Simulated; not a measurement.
# Zn4Se4Zr2Pt6, a composed functional: a self-consistent calculation at fixed positions

Program: an electronic-structure code (development build), plane waves with its own PAW datasets. The cell is a stack of two films. It was generated, and needn't be a real material.

## Input

Lengths are in Å, energies in eV and positions fractional. Keys for the starting density, mixing and convergence are left out.

```yaml
crystal:
  lattice:
    - [5.81667, 0.010696, -0.070142]
    - [-0.007003, -4.105076, 0.012049]
    - [-0.150697, -0.039537, 12.989253]
  atoms:
    - { symbol: Zn, position: [0.397979, 0.840025, 0.090769] }
    - { symbol: Zn, position: [0.368171, 0.324216, 0.374201] }
    - { symbol: Zn, position: [0.847405, 0.331903, 0.19235] }
    - { symbol: Zn, position: [0.89315, 0.840827, 0.474291] }
    - { symbol: Se, position: [0.769736, 0.836853, 0.102341] }
    - { symbol: Se, position: [0.79595, 0.319035, 0.390121] }
    - { symbol: Se, position: [0.286809, 0.310631, 0.198715] }
    - { symbol: Se, position: [0.264134, 0.866638, 0.465581] }
    - { symbol: Zr, position: [0.497872, 0.225222, 0.706693] }
    - { symbol: Zr, position: [0.047752, 0.189507, 0.916476] }
    - { symbol: Pt, position: [0.003459, 0.214766, 0.725305] }
    - { symbol: Pt, position: [0.529131, 0.234812, 0.941967] }
    - { symbol: Pt, position: [0.761845, 0.735901, 0.612288] }
    - { symbol: Pt, position: [0.235799, 0.738172, 0.81699] }
    - { symbol: Pt, position: [0.293371, 0.751241, 0.629184] }
    - { symbol: Pt, position: [0.771282, 0.674193, 0.815715] }
kpoints:
  mp_grid: { grid: [3, 5, 2], shift: [0.5, 0.0, 0.5] }
magnetization:
  spin_polarized: false
scf:
  occupations: { method: methfessel_paxton, width: 0.0851 }
  lower_state_search: "off"
hamiltonian:
  pseudopotentials: { kind: paw }
  xc: { exchange: r2scan, correlation: pbe }
basis:
  ecutwfc: 500
```

## Result

- Free energy: -118813.4950 eV per cell, -7425.8434 eV per atom (its zero depends on the PAW datasets)
- Energy extrapolated to zero smearing: -118813.4952 eV per cell
- Valence electrons: 244
- k-points at the start of the run: 15
- Spin: not polarised

Electrons near each atom are the smooth valence density's integral over a sphere (radii in Å: Zn 1.40, Se 1.40, Zr 1.40, Pt 1.40). The spheres may overlap, only waves up to 11 Å⁻¹ are summed, and the values aren't ionic charges.

| Atom | Electrons |
|---|---|
| Zn 1 | 11.44 |
| Zn 2 | 11.44 |
| Zn 3 | 11.27 |
| Zn 4 | 12.58 |
| Se 5 | 15.33 |
| Se 6 | 15.24 |
| Se 7 | 15.22 |
| Se 8 | 15.74 |
| Zr 9 | 10.13 |
| Zr 10 | 10.06 |
| Pt 11 | 17.23 |
| Pt 12 | 16.89 |
| Pt 13 | 17.42 |
| Pt 14 | 17.30 |
| Pt 15 | 17.55 |
| Pt 16 | 17.14 |

Long-wave Fourier components of the smooth valence density, as its integral over the cell times exp(-iG·r), in electrons:

| h k l | d, Å | Re | Im |
|---|---|---|---|
| 0 0 1 | 12.986 | -6.40 | 31.3 |
| 0 0 2 | 6.493 | -11.7 | -3.79 |
| 1 0 0 | 5.815 | 0.11 | 0.98 |
| 1 0 -1 | 5.355 | -15.3 | -3.00 |
| 1 0 1 | 5.261 | -9.85 | 13.7 |
| 1 0 -2 | 4.384 | -16.3 | 0.48 |
| 0 0 3 | 4.329 | -21.5 | -26.0 |
| 1 0 2 | 4.282 | -8.16 | 10.9 |
| 0 1 0 | 4.105 | 6.51 | 7.24 |
| 0 1 1 | 3.921 | -29.9 | -12.3 |
| 0 1 -1 | 3.908 | 31.8 | -21.5 |
| 1 0 -3 | 3.512 | -27.0 | 10.6 |
| 0 1 2 | 3.479 | 55.7 | 13.8 |
| 0 1 -2 | 3.461 | -6.67 | 35.9 |

This state isn't known to be the ground state.
